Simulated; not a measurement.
# PdAuCl6Rh2, a composed functional: a self-consistent calculation at fixed positions

Program: an electronic-structure code (development build), plane waves with its own PAW datasets. The cell is a known structure type with other elements put in, then strained and with its atoms displaced. It was generated, and needn't be a real material.

## Input

Lengths are in Å, energies in eV and positions fractional. Keys for the starting density, mixing and convergence are left out.

```yaml
crystal:
  lattice:
    - [-0.093371, 7.014166, 0.057675]
    - [6.633645, -0.093371, -0.083921]
    - [3.331531, 3.418204, -4.989156]
  atoms:
    - { symbol: Pd, position: [0.996281, 0.995614, 0.006269] }
    - { symbol: Au, position: [0.507867, 0.507532, 0.99899] }
    - { symbol: Cl, position: [0.296017, 0.288333, 0.417382] }
    - { symbol: Cl, position: [0.707239, 0.70726, 0.581405] }
    - { symbol: Rh, position: [0.747593, 0.243987, 0.504888] }
    - { symbol: Rh, position: [0.249175, 0.744562, 0.5028] }
    - { symbol: Cl, position: [0.226379, 0.223764, 0.994423] }
    - { symbol: Cl, position: [0.21186, 0.775739, 0.999623] }
    - { symbol: Cl, position: [0.786166, 0.784207, 0.997142] }
    - { symbol: Cl, position: [0.784401, 0.218329, 6.5e-05] }
kpoints:
  mp_grid: { grid: [3, 4, 4], shift: [0.5, 0.0, 0.0] }
magnetization:
  spin_polarized: false
scf:
  occupations: { method: gaussian, width: 0.2064 }
  lower_state_search: "off"
hamiltonian:
  pseudopotentials: { kind: paw }
  xc:
    exchange: { pbe: { weight: 1.0, kappa: 0.743, mu: 0.2357 } }
    correlation: lda
basis:
  ecutwfc: 420
```

## Result

- Free energy: -39823.6976 eV per cell, -3982.3698 eV per atom (its zero depends on the PAW datasets)
- Energy extrapolated to zero smearing: -39823.3728 eV per cell
- Valence electrons: 113
- k-points at the start of the run: 26
- Spin: not polarised

Electrons near each atom are the smooth valence density's integral over a sphere (radii in Å: Pd 1.40, Au 1.40, Cl 1.28, Rh 1.40). The spheres may overlap, only waves up to 11 Å⁻¹ are summed, and the values aren't ionic charges.

| Atom | Electrons |
|---|---|
| Pd 1 | 18.20 |
| Au 2 | 18.33 |
| Cl 3 | 6.48 |
| Cl 4 | 6.49 |
| Rh 5 | 15.53 |
| Rh 6 | 15.53 |
| Cl 7 | 6.39 |
| Cl 8 | 6.38 |
| Cl 9 | 6.50 |
| Cl 10 | 6.39 |

Long-wave Fourier components of the smooth valence density, as its integral over the cell times exp(-iG·r), in electrons:

| h k l | d, Å | Re | Im |
|---|---|---|---|
| 1 0 0 | 5.775 | 0.81 | 1.14 |
| 1 0 1 | 5.688 | 1.50 | 0.47 |
| 0 1 1 | 5.581 | 0.85 | 0.47 |
| 0 1 0 | 5.456 | 0.75 | 1.12 |
| 0 0 1 | 4.974 | 14.9 | 0.45 |
| 1 -1 0 | 4.884 | 14.2 | 0.28 |
| 1 1 1 | 4.754 | 13.8 | -1.04 |
| 1 -1 -1 | 3.537 | 43.4 | 0.22 |
| 2 0 1 | 3.506 | 42.7 | -1.13 |
| 1 1 2 | 3.448 | 42.5 | -1.23 |
| 1 -1 1 | 3.435 | 42.5 | -1.39 |
| 1 1 0 | 3.425 | 42.4 | 1.21 |
| 0 2 1 | 3.315 | 41.1 | 0.32 |
| 1 0 -1 | 3.017 | 8.04 | 1.26 |

This state isn't known to be the ground state.
